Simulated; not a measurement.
# Ni4Sr2, a composed functional: a self-consistent calculation at fixed positions

Program: an electronic-structure code (development build), plane waves with its own PAW datasets. The cell is a known structure type with other elements put in, then strained and with its atoms displaced. It was generated, and needn't be a real material.

## Input

Lengths are in Å, energies in eV and positions fractional. Keys for the starting density, mixing and convergence are left out.

```yaml
crystal:
  lattice:
    - [-0.018511, 3.712083, 3.678297]
    - [3.651131, 0.013747, 3.646039]
    - [3.683743, 3.712436, -0.018864]
  atoms:
    - { symbol: Ni, position: [0.509655, 0.445452, 0.540071], spin: 2.0 }
    - { symbol: Ni, position: [0.020348, 0.490332, 0.513297], spin: 2.0 }
    - { symbol: Ni, position: [0.50473, 0.432227, 0.016944], spin: 2.0 }
    - { symbol: Ni, position: [0.507217, 0.971937, 0.515152], spin: 2.0 }
    - { symbol: Sr, position: [0.109392, 0.172475, 0.093074], spin: 0.0 }
    - { symbol: Sr, position: [0.876672, 0.892653, 0.845229], spin: 0.0 }
kpoints:
  mp_grid: { grid: [3, 3, 3], shift: [0, 0, 0] }
magnetization:
  spin_polarized: true
scf:
  occupations: { method: fermi_dirac }
hamiltonian:
  pseudopotentials: { kind: paw }
  xc: { exchange: pbe, correlation: pbe, exx: { coeff: 0.051 } }
basis:
  ecutwfc: 420
```

## Result

The hybrid ran on the mesh above. Its free energy and density were then corrected to a 4×4×4 mesh, by adding the change that a PBE run showed between the two meshes.

- Free energy: -30445.7834 eV per cell, -5074.2972 eV per atom (its zero depends on the PAW datasets)
- Valence electrons: 92
- k-points at the start of the run: 14
- Spin: collinear
- Total spin moment of the cell: about -0.6 μB

Electrons near each atom are the smooth valence density's integral over a sphere (radii in Å: Ni 1.38, Sr 1.40). The spheres may overlap, only waves up to 11 Å⁻¹ are summed, and the values aren't ionic charges. The spin moments are the program's own, from other spheres that don't overlap.

| Atom | Electrons | Spin moment, μB |
|---|---|---|
| Ni 1 | 17.64 | -0.18 |
| Ni 2 | 17.61 | -0.18 |
| Ni 3 | 17.63 | -0.18 |
| Ni 4 | 17.59 | -0.19 |
| Sr 5 | 8.29 | 0.01 |
| Sr 6 | 8.30 | 0.01 |

Long-wave Fourier components of the smooth valence density, as its integral over the cell times exp(-iG·r), in electrons:

| h k l | d, Å | Re | Im |
|---|---|---|---|
| 0 0 1 | 4.274 | -21.5 | 6.84 |
| 1 0 0 | 4.274 | -21.6 | 0.56 |
| 1 1 1 | 4.245 | 20.9 | 1.89 |
| 0 1 0 | 4.224 | -20.9 | -11.6 |
| 1 0 1 | 3.705 | 0.28 | -1.36 |
| 0 1 1 | 3.676 | -0.26 | -4.88 |
| 1 1 0 | 3.671 | -2.03 | 9.04 |
| 1 0 -1 | 2.616 | 7.34 | 1.49 |
| 1 1 2 | 2.615 | -7.59 | 1.51 |
| 2 1 1 | 2.613 | -7.66 | -7.59 |
| 1 -1 0 | 2.605 | 5.52 | -3.52 |
| 0 1 -1 | 2.603 | 6.88 | -3.81 |
| 1 2 1 | 2.580 | -5.33 | 1.37 |
| 1 0 2 | 2.234 | -24.5 | 6.60 |

This state isn't known to be the ground state.
